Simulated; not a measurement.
# Ni2Na2F6, PBE: a self-consistent calculation at fixed positions

Program: an electronic-structure code (development build), plane waves with its own PAW datasets. The cell is strained, with displaced atoms. It was generated, and needn't be a real material.

## Input

Lengths are in Å, energies in eV and positions fractional. Keys for the starting density, mixing and convergence are left out.

```yaml
crystal:
  lattice:
    - [2.950183, -0.044356, -0.018471]
    - [1.548692, -4.870598, -0.051022]
    - [0.045082, -0.061464, -7.243981]
  atoms:
    - { symbol: Ni, position: [0.024743, 0.971186, 0.01963] }
    - { symbol: Ni, position: [0.020492, 0.001888, 0.513006] }
    - { symbol: Na, position: [0.293241, 0.491163, 0.733099] }
    - { symbol: Na, position: [0.718093, 0.493779, 0.257737] }
    - { symbol: F, position: [0.961461, 0.132928, 0.745159] }
    - { symbol: F, position: [0.157359, 0.838715, 0.22949] }
    - { symbol: F, position: [0.568829, 0.783639, 0.943657] }
    - { symbol: F, position: [0.341663, 0.26369, 0.467235] }
    - { symbol: F, position: [0.423692, 0.226485, 0.06062] }
    - { symbol: F, position: [0.635843, 0.753164, 0.565852] }
kpoints:
  mp_grid: { grid: [6, 4, 3], shift: [0.0, 0.5, 0.0] }
magnetization:
  spin_polarized: false
scf:
  occupations: { method: fermi_dirac }
  lower_state_search: "off"
hamiltonian:
  pseudopotentials: { kind: paw }
  xc: pbe
basis:
  ecutwfc: 420
```

## Result

- Free energy: -19502.7934 eV per cell, -1950.2793 eV per atom (its zero depends on the PAW datasets)
- Energy extrapolated to zero smearing: -19502.6496 eV per cell
- Valence electrons: 96
- k-points at the start of the run: 36
- Spin: not polarised

Electrons near each atom are the smooth valence density's integral over a sphere (radii in Å: Ni 1.38, Na 1.40, F 0.96). The spheres may overlap, only waves up to 11 Å⁻¹ are summed, and the values aren't ionic charges.

| Atom | Electrons |
|---|---|
| Ni 1 | 19.50 |
| Ni 2 | 18.28 |
| Na 3 | 8.48 |
| Na 4 | 8.54 |
| F 5 | 6.77 |
| F 6 | 6.86 |
| F 7 | 6.84 |
| F 8 | 6.76 |
| F 9 | 6.76 |
| F 10 | 6.76 |

Long-wave Fourier components of the smooth valence density, as the integral over the cell of the density times exp(-iG·r), in electrons:

| h k l | d, Å | Re | Im |
|---|---|---|---|
| 0 0 1 | 7.243 | -0.92 | 0.51 |
| 0 1 0 | 4.846 | 25.5 | 2.50 |
| 0 1 1 | 4.059 | 5.72 | 4.71 |
| 0 1 -1 | 3.997 | 1.40 | 3.43 |
| 0 0 2 | 3.621 | 20.9 | -10.9 |
| 0 1 2 | 2.925 | 34.0 | -4.40 |
| 0 1 -2 | 2.878 | 32.8 | 6.80 |
| 1 1 0 | 2.845 | 24.2 | -4.39 |
| 1 0 0 | 2.798 | 15.0 | -7.42 |
| 1 1 1 | 2.663 | -1.97 | -0.42 |
| 1 1 -1 | 2.633 | 6.38 | 3.99 |
| 1 0 1 | 2.616 | 0.22 | 0.43 |
| 1 0 -1 | 2.604 | -5.05 | -0.58 |
| 0 2 0 | 2.423 | 14.3 | 6.24 |

This state isn't known to be the ground state. Spin polarisation was switched off, and a magnetic state may lie much lower.
